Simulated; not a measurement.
# ZrTl3, PBE with spin-orbit coupling: a self-consistent calculation at fixed positions

Program: an electronic-structure code (development build), plane waves with its own PAW datasets. The cell is a known structure type with other elements put in, at an estimated volume, with no exact symmetry. It was generated, and needn't be a real material.

## Input

Lengths are in Å, energies in eV and positions fractional. Keys for the starting density, mixing and convergence are left out.

```yaml
crystal:
  lattice:
    - [4.65897462, 0.07470471, 0.06244879]
    - [0.07470471, 4.61635378, -0.06235178]
    - [0.06244879, -0.06235178, 4.41997211]
  atoms:
    - { symbol: Zr, position: [0.99776, 0.970897, 0.999598] }
    - { symbol: Tl, position: [0.006623, 0.505956, 0.492048] }
    - { symbol: Tl, position: [0.495082, 0.013509, 0.50685] }
    - { symbol: Tl, position: [0.511701, 0.527907, 0.964092] }
kpoints:
  mp_grid: { grid: [4, 4, 4], shift: [0.5, 0.0, 0.5] }
magnetization:
  noncollinear: true
  spin_orbit: true
scf:
  occupations: { method: fermi_dirac }
hamiltonian:
  pseudopotentials: { kind: paw_fr }
  xc: pbe
basis:
  ecutwfc: 420
```

## Result

- Free energy: -38624.1117 eV per cell, -9656.0279 eV per atom (its zero depends on the PAW datasets)
- Energy extrapolated to zero smearing: -38624.0726 eV per cell
- Valence electrons: 51
- k-points at the start of the run: 32
- Spin: spinor wavefunctions, with every site's spin moment under 0.01 μB

Electrons near each atom are the smooth valence density's integral over a sphere (radii in Å: Zr 1.40, Tl 1.40). The spheres may overlap, only waves up to 11 Å⁻¹ are summed, and the values aren't ionic charges.

| Atom | Electrons |
|---|---|
| Zr 1 | 9.89 |
| Tl 2 | 11.43 |
| Tl 3 | 11.42 |
| Tl 4 | 11.42 |

Long-wave Fourier components of the smooth valence density, as its integral over the cell times exp(-iG·r), in electrons:

| h k l | d, Å | Re | Im |
|---|---|---|---|
| 1 0 0 | 4.656 | -1.13 | 0.13 |
| 0 1 0 | 4.613 | -1.17 | 2.81 |
| 0 0 1 | 4.417 | -1.39 | 2.06 |
| 1 1 0 | 3.332 | -1.49 | 0.45 |
| 1 0 1 | 3.251 | -1.05 | -1.18 |
| 0 1 -1 | 3.237 | -0.69 | 3.74 |
| 1 -1 0 | 3.224 | -1.26 | -1.16 |
| 1 0 -1 | 3.160 | -0.83 | 3.43 |
| 0 1 1 | 3.146 | -1.21 | 1.82 |
| 1 1 -1 | 2.660 | 22.1 | -2.58 |
| 1 1 1 | 2.660 | 22.8 | 0.12 |
| 1 -1 1 | 2.655 | 22.5 | 1.78 |
| 1 -1 -1 | 2.557 | 21.5 | -0.93 |
| 2 0 0 | 2.328 | 18.8 | -0.71 |

This state isn't known to be the ground state.
